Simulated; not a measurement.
# FeS2Hf, LDA with spin-orbit coupling: a self-consistent calculation at fixed positions

Program: an electronic-structure code (development build), plane waves with its own PAW datasets. The cell is a known structure type with other elements put in, at an estimated volume. It was generated, and needn't be a real material.

## Input

Lengths are in Å, energies in eV and positions fractional. Keys for the starting density, mixing and convergence are left out.

```yaml
crystal:
  lattice:
    - [1.778388, 3.080254, 0.0]
    - [-1.778388, 3.080254, 0.0]
    - [0.0, 0.0, 6.19554]
  atoms:
    - { symbol: Fe, position: [0.0, 0.0, 0.0] }
    - { symbol: S, position: [0.3333, 0.3334, 0.2247] }
    - { symbol: S, position: [0.6667, 0.6666, 0.7753] }
    - { symbol: Hf, position: [0.0, 0.0, 0.5] }
kpoints:
  mp_grid: { grid: [6, 6, 3], shift: [0.0, 0.0, 0.0] }
magnetization:
  noncollinear: true
  spin_orbit: true
scf:
  occupations: { method: fermi_dirac }
hamiltonian:
  pseudopotentials: { kind: paw_fr }
  xc: lda
basis:
  ecutwfc: 420
```

## Result

- Free energy: -21657.0515 eV per cell, -5414.2629 eV per atom (its zero depends on the PAW datasets)
- Energy extrapolated to zero smearing: -21656.9595 eV per cell
- Valence electrons: 54
- k-points at the start of the run: 34
- Spin: spinor wavefunctions, with every site's spin moment under 0.01 μB

Electrons near each atom are the smooth valence density's integral over a sphere (radii in Å: Fe 1.40, S 1.32, Hf 1.40). The spheres may overlap, only waves up to 11 Å⁻¹ are summed, and the values aren't ionic charges.

| Atom | Electrons |
|---|---|
| Fe 1 | 15.64 |
| S 2 | 5.43 |
| S 3 | 5.43 |
| Hf 4 | 23.99 |

Long-wave Fourier components of the smooth valence density, as its integral over the cell times exp(-iG·r), in electrons:

| h k l | d, Å | Re | Im |
|---|---|---|---|
| 0 0 1 | 6.196 | -7.02 | 0.00 |
| 0 0 2 | 3.098 | 24.2 | 0.00 |
| 0 1 0 | 3.080 | 26.6 | 0.00 |
| 1 0 0 | 3.080 | 26.6 | 0.00 |
| 1 1 0 | 3.080 | 26.6 | 0.00 |
| 0 1 1 | 2.758 | -9.56 | 0.00 |
| 0 1 -1 | 2.758 | -2.07 | 0.00 |
| 1 0 1 | 2.758 | -9.56 | 0.00 |
| 1 0 -1 | 2.758 | -2.07 | 0.00 |
| 1 1 1 | 2.758 | -2.07 | 0.00 |
| 1 1 -1 | 2.758 | -9.56 | 0.00 |
| 0 1 2 | 2.184 | 23.0 | 0.00 |
| 0 1 -2 | 2.184 | 24.1 | 0.00 |
| 1 0 2 | 2.184 | 23.0 | 0.00 |

A later search on this cell and these settings reached a state 98 meV per atom lower, so the state above isn't the ground state.
